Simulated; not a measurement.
# RbF3V, PBE: a self-consistent calculation at fixed positions

Program: an electronic-structure code (development build), plane waves with its own PAW datasets. The cell is strained, with displaced atoms. It was generated, and needn't be a real material.

## Input

Lengths are in Å, energies in eV and positions fractional. Keys for the starting density, mixing and convergence are left out.

```yaml
crystal:
  lattice:
    - [4.19972, 0.03495, -0.036209]
    - [0.03495, 4.074431, -0.027096]
    - [-0.036209, -0.027096, 4.281059]
  atoms:
    - { symbol: Rb, position: [0.020338, 0.013472, 0.960988] }
    - { symbol: F, position: [0.522408, 0.518481, 0.985588] }
    - { symbol: F, position: [0.014521, 0.481393, 0.504662] }
    - { symbol: F, position: [0.542759, 0.961503, 0.487112] }
    - { symbol: V, position: [0.507029, 0.547294, 0.519345] }
kpoints:
  mp_grid: { grid: [4, 5, 4], shift: [0.0, 0.5, 0.0] }
magnetization:
  spin_polarized: false
scf:
  occupations: { method: fermi_dirac }
  lower_state_search: "off"
hamiltonian:
  pseudopotentials: { kind: paw }
  xc: pbe
basis:
  ecutwfc: 420
```

## Result

- Free energy: -8607.0949 eV per cell, -1721.4190 eV per atom (its zero depends on the PAW datasets)
- Energy extrapolated to zero smearing: -8606.9688 eV per cell
- Valence electrons: 43
- k-points at the start of the run: 42
- Spin: not polarised

Electrons near each atom are the smooth valence density's integral over a sphere (radii in Å: Rb 1.40, F 0.96, V 1.40). The spheres may overlap, only waves up to 11 Å⁻¹ are summed, and the values aren't ionic charges.

| Atom | Electrons |
|---|---|
| Rb 1 | 7.50 |
| F 2 | 6.72 |
| F 3 | 6.72 |
| F 4 | 6.81 |
| V 5 | 12.92 |

Long-wave Fourier components of the smooth valence density, as its integral over the cell times exp(-iG·r), in electrons:

| h k l | d, Å | Re | Im |
|---|---|---|---|
| 0 0 1 | 4.280 | -10.6 | 2.92 |
| 1 0 0 | 4.199 | -10.2 | 1.66 |
| 0 1 0 | 4.074 | -10.2 | 3.91 |
| 1 0 -1 | 3.023 | 6.60 | -1.15 |
| 1 0 1 | 2.972 | 6.75 | -0.98 |
| 0 1 -1 | 2.970 | 6.81 | -1.75 |
| 1 1 0 | 2.949 | 6.22 | -5.04 |
| 0 1 1 | 2.932 | 6.35 | -3.85 |
| 1 -1 0 | 2.900 | 7.31 | 5.53 |
| 1 1 -1 | 2.453 | 9.81 | -1.65 |
| 1 1 1 | 2.405 | 10.8 | 2.76 |
| 1 -1 -1 | 2.404 | 9.59 | -7.51 |
| 1 -1 1 | 2.398 | 9.49 | -3.16 |
| 0 0 2 | 2.140 | 20.7 | 0.75 |

This state isn't known to be the ground state.
